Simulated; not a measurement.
# Ba3P3Na3, a composed functional: a self-consistent calculation at fixed positions

Program: an electronic-structure code (development build), plane waves with its own PAW datasets. The cell is disordered. It was generated, and needn't be a real material.

## Input

Lengths are in Å, energies in eV and positions fractional. Keys for the starting density, mixing and convergence are left out.

```yaml
crystal:
  lattice:
    - [6.774654, -0.785067, 0.269863]
    - [-0.348581, 6.483972, 1.019024]
    - [-1.027411, 0.92163, 6.695233]
  atoms:
    - { symbol: Ba, position: [0.295151, 0.058594, 0.950144] }
    - { symbol: Ba, position: [0.931569, 0.938004, 0.354857] }
    - { symbol: Ba, position: [0.673578, 0.421863, 0.255315] }
    - { symbol: P, position: [0.026205, 0.293722, 0.579188] }
    - { symbol: P, position: [0.084391, 0.569801, 0.761087] }
    - { symbol: Na, position: [0.763418, 0.002772, 0.842797] }
    - { symbol: Na, position: [0.304479, 0.634005, 0.394758] }
    - { symbol: Na, position: [0.668675, 0.560038, 0.72872] }
    - { symbol: P, position: [0.143414, 0.385829, 0.126357] }
kpoints:
  mp_grid: { grid: [3, 3, 3], shift: [0.0, 0.0, 0.0] }
magnetization:
  spin_polarized: false
scf:
  occupations: { method: gaussian, width: 0.0126 }
  lower_state_search: "off"
hamiltonian:
  pseudopotentials: { kind: paw }
  xc: { exchange: r2scan, correlation: pbesol }
basis:
  ecutwfc: 500
```

## Result

- Free energy: -24681.8575 eV per cell, -2742.4286 eV per atom (its zero depends on the PAW datasets)
- Energy extrapolated to zero smearing: -24681.8573 eV per cell
- Valence electrons: 72
- k-points at the start of the run: 14
- Spin: not polarised

Electrons near each atom are the smooth valence density's integral over a sphere (radii in Å: Ba 1.40, P 1.39, Na 1.40). The spheres may overlap, only waves up to 11 Å⁻¹ are summed, and the values aren't ionic charges.

| Atom | Electrons |
|---|---|
| Ba 1 | 7.38 |
| Ba 2 | 7.41 |
| Ba 3 | 7.39 |
| P 4 | 4.47 |
| P 5 | 4.35 |
| Na 6 | 8.34 |
| Na 7 | 8.35 |
| Na 8 | 8.32 |
| P 9 | 4.37 |

Long-wave Fourier components of the smooth valence density, as the integral over the cell of the density times exp(-iG·r), in electrons:

| h k l | d, Å | Re | Im |
|---|---|---|---|
| 1 0 0 | 6.714 | 5.50 | 4.26 |
| 0 0 1 | 6.513 | -1.24 | 1.84 |
| 0 1 0 | 6.232 | -5.43 | 0.62 |
| 0 1 1 | 5.300 | 9.31 | -3.64 |
| 1 -1 0 | 4.895 | 5.82 | 5.11 |
| 1 0 -1 | 4.884 | 4.65 | 0.69 |
| 1 -1 -1 | 4.576 | 0.11 | -7.08 |
| 1 0 1 | 4.490 | -11.5 | 0.02 |
| 1 1 0 | 4.298 | 7.33 | -0.50 |
| 0 1 -1 | 3.983 | 10.4 | -9.84 |
| 1 1 1 | 3.840 | -7.68 | -10.2 |
| 1 -1 1 | 3.474 | 0.18 | -2.84 |
| 1 1 -1 | 3.379 | -13.0 | 8.87 |
| 2 0 0 | 3.357 | -16.3 | -3.20 |

This state isn't known to be the ground state.
